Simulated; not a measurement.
# In2La2Ru2, PBE0: a self-consistent calculation at fixed positions

Program: an electronic-structure code (development build), plane waves with its own PAW datasets. The cell is a known structure type with other elements put in, at an estimated volume. It was generated, and needn't be a real material.

## Input

Lengths are in Å, energies in eV and positions fractional. Keys for the starting density, mixing and convergence are left out.

```yaml
crystal:
  lattice:
    - [4.3747, 0.0, 0.0]
    - [0.0, 4.3747, 0.0]
    - [0.0, 0.0, 7.353153]
  atoms:
    - { symbol: In, position: [0.25, 0.25, 0.175] }
    - { symbol: In, position: [0.75, 0.75, 0.825] }
    - { symbol: La, position: [0.25, 0.25, 0.679] }
    - { symbol: La, position: [0.75, 0.75, 0.321] }
    - { symbol: Ru, position: [0.75, 0.25, 0.0] }
    - { symbol: Ru, position: [0.25, 0.75, 0.0] }
kpoints:
  mp_grid: { grid: [3, 3, 1], shift: [0, 0, 0] }
magnetization:
  spin_polarized: false
scf:
  occupations: { method: fermi_dirac }
hamiltonian:
  pseudopotentials: { kind: paw }
  xc: pbe0
basis:
  ecutwfc: 420
```

## Result

The hybrid ran on the mesh above. Its free energy and density were then corrected to a 4×4×3 mesh, by adding the change that a PBE run showed between the two meshes.

- Free energy: -35469.2324 eV per cell, -5911.5387 eV per atom (its zero depends on the PAW datasets)
- Valence electrons: 80
- k-points at the start of the run: 3
- Spin: not polarised

Electrons near each atom are the smooth valence density's integral over a sphere (radii in Å: In 1.40, La 1.40, Ru 1.40). The spheres may overlap, only waves up to 11 Å⁻¹ are summed, and the values aren't ionic charges.

| Atom | Electrons |
|---|---|
| In 1 | 11.99 |
| In 2 | 11.99 |
| La 3 | 8.16 |
| La 4 | 8.16 |
| Ru 5 | 15.40 |
| Ru 6 | 15.40 |

Long-wave Fourier components of the smooth valence density, as its integral over the cell times exp(-iG·r), in electrons:

| h k l | d, Å | Re | Im |
|---|---|---|---|
| 0 0 1 | 7.353 | 32.3 | 0.00 |
| 0 1 1 | 3.760 | -6.17 | 0.00 |
| 0 1 -1 | 3.760 | 6.17 | 0.00 |
| 1 0 1 | 3.760 | -6.17 | 0.00 |
| 1 0 -1 | 3.760 | 6.17 | 0.00 |
| 0 0 2 | 3.677 | 5.45 | 0.00 |
| 1 1 0 | 3.093 | -3.94 | 0.00 |
| 1 -1 0 | 3.093 | 3.94 | 0.00 |
| 1 1 1 | 2.851 | 15.1 | 0.00 |
| 1 1 -1 | 2.851 | 15.1 | 0.00 |
| 1 -1 1 | 2.851 | -15.1 | 0.00 |
| 1 -1 -1 | 2.851 | -15.1 | 0.00 |
| 0 1 2 | 2.815 | -16.9 | 0.00 |
| 0 1 -2 | 2.815 | 16.9 | 0.00 |

This state isn't known to be the ground state.
